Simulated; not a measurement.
# Rh12NdB, PBE: a self-consistent calculation at fixed positions

Program: an electronic-structure code (development build), plane waves with its own PAW datasets. The cell is a crystal's, with a point defect. It was generated, and needn't be a real material.

## Input

Lengths are in Å, energies in eV and positions fractional. Keys for the starting density, mixing and convergence are left out.

```yaml
crystal:
  lattice:
    - [0.005658, 0.002493, 5.661288]
    - [4.916254, -4.92144, 2.833396]
    - [4.919296, 4.93014, -2.823558]
  atoms:
    - { symbol: Rh, position: [0.497488, 0.993622, 0.498114] }
    - { symbol: Rh, position: [0.507499, 0.493255, 0.993971] }
    - { symbol: Rh, position: [0.987808, 0.00178, 0.498218] }
    - { symbol: Rh, position: [0.995651, 0.499106, 0.999712] }
    - { symbol: Nd, position: [0.998651, 0.001354, 0.9995] }
    - { symbol: Rh, position: [0.001178, 0.358725, 0.358306] }
    - { symbol: Rh, position: [0.365693, 0.639613, 0.372758] }
    - { symbol: Rh, position: [0.999411, 0.638569, 0.641009] }
    - { symbol: Rh, position: [0.63881, 0.355076, 0.636452] }
    - { symbol: Rh, position: [0.499432, 0.776572, 0.774201] }
    - { symbol: Rh, position: [0.279771, 0.227129, 0.772547] }
    - { symbol: Rh, position: [0.499043, 0.222378, 0.221919] }
    - { symbol: Rh, position: [0.728296, 0.77556, 0.228837] }
    - { symbol: B, position: [0.389611, 0.072259, 0.997278] }
kpoints:
  mp_grid: { grid: [4, 3, 3], shift: [0.0, 0.0, 0.5] }
magnetization:
  spin_polarized: false
scf:
  occupations: { method: fermi_dirac }
  lower_state_search: "off"
hamiltonian:
  pseudopotentials: { kind: paw }
  xc: pbe
basis:
  ecutwfc: 420
```

## Result

- Free energy: -84313.1286 eV per cell, -6022.3663 eV per atom (its zero depends on the PAW datasets)
- Energy extrapolated to zero smearing: -84312.3296 eV per cell
- Valence electrons: 221
- k-points at the start of the run: 19
- Spin: not polarised

Electrons near each atom are the smooth valence density's integral over a sphere (radii in Å: Rh 1.40, Nd 1.40, B 1.15). The spheres may overlap, only waves up to 11 Å⁻¹ are summed, and the values aren't ionic charges.

| Atom | Electrons |
|---|---|
| Rh 1 | 15.90 |
| Rh 2 | 15.88 |
| Rh 3 | 15.89 |
| Rh 4 | 15.88 |
| Nd 5 | 11.36 |
| Rh 6 | 15.76 |
| Rh 7 | 15.76 |
| Rh 8 | 15.76 |
| Rh 9 | 15.78 |
| Rh 10 | 15.86 |
| Rh 11 | 16.15 |
| Rh 12 | 16.17 |
| Rh 13 | 15.85 |
| B 14 | 3.07 |

Long-wave Fourier components of the smooth valence density, as its integral over the cell times exp(-iG·r), in electrons:

| h k l | d, Å | Re | Im |
|---|---|---|---|
| 0 0 1 | 6.968 | -16.8 | 0.94 |
| 0 1 0 | 6.955 | -15.1 | -2.03 |
| 0 1 -1 | 4.927 | -19.3 | -1.52 |
| 0 1 1 | 4.918 | -20.1 | -4.18 |
| 1 1 0 | 4.911 | -15.1 | -0.10 |
| 1 0 0 | 4.911 | -14.7 | 0.74 |
| 1 1 -1 | 4.907 | -14.0 | -1.98 |
| 1 0 -1 | 4.902 | -13.9 | 0.44 |
| 0 0 2 | 3.484 | 4.48 | 1.35 |
| 1 0 1 | 3.481 | 7.30 | -1.96 |
| 1 1 1 | 3.479 | 3.74 | 0.50 |
| 0 2 0 | 3.478 | 1.41 | 0.27 |
| 1 1 -2 | 3.475 | 7.53 | -2.27 |
| 1 2 -1 | 3.475 | 4.69 | -0.06 |

This state isn't known to be the ground state.
